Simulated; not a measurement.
# HoCo3, RPBE: a self-consistent calculation at fixed positions

Program: an electronic-structure code (development build), plane waves with its own PAW datasets. The cell is a known structure type with other elements put in, at an estimated volume. It was generated, and needn't be a real material.

## Input

Lengths are in Å, energies in eV and positions fractional. Keys for the starting density, mixing and convergence are left out.

```yaml
crystal:
  lattice:
    - [0.0, 3.329049, 3.329049]
    - [3.329049, 0.0, 3.329049]
    - [3.329049, 3.329049, 0.0]
  atoms:
    - { symbol: Ho, position: [0.0, 0.0, 0.0] }
    - { symbol: Co, position: [0.5, 0.5, 0.5] }
    - { symbol: Co, position: [0.25, 0.25, 0.25] }
    - { symbol: Co, position: [0.75, 0.75, 0.75] }
kpoints:
  mp_grid: { grid: [5, 5, 5], shift: [0.0, 0.0, 0.0] }
magnetization:
  spin_polarized: false
scf:
  occupations: { method: fermi_dirac, width: 0.1255 }
  lower_state_search: "off"
hamiltonian:
  pseudopotentials: { kind: paw }
  xc: rpbe
basis:
  ecutwfc: 420
```

## Result

- Free energy: -26719.1135 eV per cell, -6679.7784 eV per atom (its zero depends on the PAW datasets)
- Energy extrapolated to zero smearing: -26718.3847 eV per cell
- Valence electrons: 72
- k-points at the start of the run: 10
- Spin: not polarised

Electrons near each atom are the smooth valence density's integral over a sphere (radii in Å: Ho 1.40, Co 1.39). The spheres may overlap, only waves up to 11 Å⁻¹ are summed, and the values aren't ionic charges.

| Atom | Electrons |
|---|---|
| Ho 1 | 18.85 |
| Co 2 | 16.02 |
| Co 3 | 16.12 |
| Co 4 | 16.12 |

Long-wave Fourier components of the smooth valence density, as its integral over the cell times exp(-iG·r), in electrons:

| h k l | d, Å | Re | Im |
|---|---|---|---|
| 1 1 1 | 3.844 | 1.66 | 0.00 |
| 0 0 1 | 3.844 | 1.66 | 0.00 |
| 0 1 0 | 3.844 | 1.66 | 0.00 |
| 1 0 0 | 3.844 | 1.66 | 0.00 |
| 0 1 1 | 3.329 | 1.24 | 0.00 |
| 1 0 1 | 3.329 | 1.24 | 0.00 |
| 1 1 0 | 3.329 | 1.24 | 0.00 |
| 0 1 -1 | 2.354 | 43.7 | 0.00 |
| 1 0 -1 | 2.354 | 43.7 | 0.00 |
| 1 1 2 | 2.354 | 43.7 | 0.00 |
| 1 2 1 | 2.354 | 43.7 | 0.00 |
| 1 -1 0 | 2.354 | 43.7 | 0.00 |
| 2 1 1 | 2.354 | 43.7 | 0.00 |
| 0 1 2 | 2.007 | -0.13 | 0.00 |

This state isn't known to be the ground state.
